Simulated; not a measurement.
# Ba2O6NH3, a composed functional: a self-consistent calculation at fixed positions

Program: an electronic-structure code (development build), plane waves with its own PAW datasets. The cell is strained, with displaced atoms. It was generated, and needn't be a real material.

## Input

Lengths are in Å, energies in eV and positions fractional. Keys for the starting density, mixing and convergence are left out.

```yaml
crystal:
  lattice:
    - [3.465936, 6.027111, -0.028439]
    - [-3.451148, 6.018573, -0.041716]
    - [0.00731, -0.022301, 3.8513]
  atoms:
    - { symbol: Ba, position: [0.333367, 0.333386, 0.002583] }
    - { symbol: Ba, position: [0.667136, 0.663111, 0.00337] }
    - { symbol: O, position: [0.180636, 0.000117, 0.996497] }
    - { symbol: O, position: [0.997088, 0.817764, 0.000198] }
    - { symbol: O, position: [0.817657, 0.179147, 0.999964] }
    - { symbol: "N", position: [0.003503, 0.998632, 0.001153] }
    - { symbol: O, position: [0.449348, 0.549254, 0.502545] }
    - { symbol: O, position: [0.551532, 0.997305, 0.503922] }
    - { symbol: O, position: [0.999068, 0.447122, 0.503809] }
    - { symbol: H, position: [0.309917, 0.689328, 0.501136] }
    - { symbol: H, position: [0.691915, 0.993422, 0.498586] }
    - { symbol: H, position: [0.998859, 0.306144, 0.50037] }
kpoints:
  mp_grid: { grid: [3, 3, 5], shift: [0.0, 0.5, 0.0] }
magnetization:
  spin_polarized: false
scf:
  occupations: { method: fermi_dirac }
  lower_state_search: "off"
hamiltonian:
  pseudopotentials: { kind: paw }
  xc: { exchange: r2scan, correlation: pbe }
basis:
  ecutwfc: 500
```

## Result

- Free energy: -15776.5357 eV per cell, -1314.7113 eV per atom (its zero depends on the PAW datasets)
- Energy extrapolated to zero smearing: -15776.5357 eV per cell
- Valence electrons: 64
- k-points at the start of the run: 23
- Spin: not polarised

Electrons near each atom are the smooth valence density's integral over a sphere (radii in Å: Ba 1.40, O 0.95, N 1.02, H 0.66). The spheres may overlap, only waves up to 11 Å⁻¹ are summed, and the values aren't ionic charges.

| Atom | Electrons |
|---|---|
| Ba 1 | 7.35 |
| Ba 2 | 7.35 |
| O 3 | 6.04 |
| O 4 | 5.96 |
| O 5 | 5.99 |
| N 6 | 6.65 |
| O 7 | 5.86 |
| O 8 | 5.86 |
| O 9 | 5.84 |
| H 10 | 1.07 |
| H 11 | 1.08 |
| H 12 | 1.04 |

Long-wave Fourier components of the smooth valence density, as its integral over the cell times exp(-iG·r), in electrons:

| h k l | d, Å | Re | Im |
|---|---|---|---|
| 1 1 0 | 6.022 | 2.21 | -0.06 |
| 1 0 0 | 6.005 | 2.20 | 0.15 |
| 0 1 0 | 5.992 | 2.10 | 0.00 |
| 0 0 1 | 3.851 | 11.0 | 0.23 |
| 2 1 0 | 3.476 | 6.33 | -2.64 |
| 1 2 0 | 3.469 | 6.24 | 2.61 |
| 1 -1 0 | 3.458 | 6.61 | 2.57 |
| 1 1 -1 | 3.262 | 11.9 | 0.23 |
| 0 1 -1 | 3.253 | 11.9 | -0.06 |
| 1 0 -1 | 3.245 | 11.9 | -0.03 |
| 1 0 1 | 3.238 | 12.1 | 0.01 |
| 1 1 1 | 3.228 | 12.0 | 0.14 |
| 0 1 1 | 3.226 | 11.9 | 0.10 |
| 2 2 0 | 3.011 | 9.48 | 0.16 |

This state isn't known to be the ground state.
